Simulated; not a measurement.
# Cs2ZnCl4, PBE: a self-consistent calculation at fixed positions

Program: an electronic-structure code (development build), plane waves with its own PAW datasets. The cell is a known structure type with other elements put in, at an estimated volume. It was generated, and needn't be a real material.

## Input

Lengths are in Å, energies in eV and positions fractional. Keys for the starting density, mixing and convergence are left out.

```yaml
crystal:
  lattice:
    - [0.0, 5.265114, 0.0]
    - [5.265114, 0.0, 0.0]
    - [2.632557, 2.632557, -8.448206]
  atoms:
    - { symbol: Cs, position: [0.357, 0.357, 0.286] }
    - { symbol: Cs, position: [0.643, 0.643, 0.714] }
    - { symbol: Zn, position: [0.0, 0.0, 0.0] }
    - { symbol: Cl, position: [0.149, 0.149, 0.702] }
    - { symbol: Cl, position: [0.851, 0.851, 0.298] }
    - { symbol: Cl, position: [0.5, 0.0, 0.0] }
    - { symbol: Cl, position: [0.0, 0.5, 0.0] }
kpoints:
  mp_grid: { grid: [4, 4, 2], shift: [0.5, 0.5, 0.5] }
magnetization:
  spin_polarized: false
scf:
  occupations: { method: methfessel_paxton, width: 0.2076 }
  lower_state_search: "off"
hamiltonian:
  pseudopotentials: { kind: paw }
  xc: pbe
basis:
  ecutwfc: 420
```

## Result

- Free energy: -18989.8719 eV per cell, -2712.8388 eV per atom (its zero depends on the PAW datasets)
- Energy extrapolated to zero smearing: -18989.8719 eV per cell
- Valence electrons: 58
- k-points at the start of the run: 10
- Spin: not polarised

Electrons near each atom are the smooth valence density's integral over a sphere (radii in Å: Cs 1.40, Zn 1.40, Cl 1.28). The spheres may overlap, only waves up to 11 Å⁻¹ are summed, and the values aren't ionic charges.

| Atom | Electrons |
|---|---|
| Cs 1 | 6.67 |
| Cs 2 | 6.67 |
| Zn 3 | 10.84 |
| Cl 4 | 6.19 |
| Cl 5 | 6.19 |
| Cl 6 | 6.20 |
| Cl 7 | 6.20 |

Long-wave Fourier components of the smooth valence density, as the integral over the cell of the density times exp(-iG·r), in electrons:

| h k l | d, Å | Re | Im |
|---|---|---|---|
| 0 0 1 | 8.448 | 17.0 | 0.00 |
| 0 1 0 | 5.027 | 9.54 | 0.00 |
| 0 1 1 | 5.027 | 9.54 | 0.00 |
| 1 0 0 | 5.027 | 9.54 | 0.00 |
| 1 0 1 | 5.027 | 9.54 | 0.00 |
| 0 0 2 | 4.224 | 2.29 | 0.00 |
| 0 1 2 | 3.846 | 8.43 | 0.00 |
| 0 1 -1 | 3.846 | 8.43 | 0.00 |
| 1 0 2 | 3.846 | 8.43 | 0.00 |
| 1 0 -1 | 3.846 | 8.43 | 0.00 |
| 1 1 1 | 3.723 | 17.8 | 0.00 |
| 1 -1 0 | 3.723 | 17.8 | 0.00 |
| 1 1 0 | 3.407 | -3.68 | 0.00 |
| 1 1 2 | 3.407 | -3.68 | 0.00 |

This state isn't known to be the ground state.
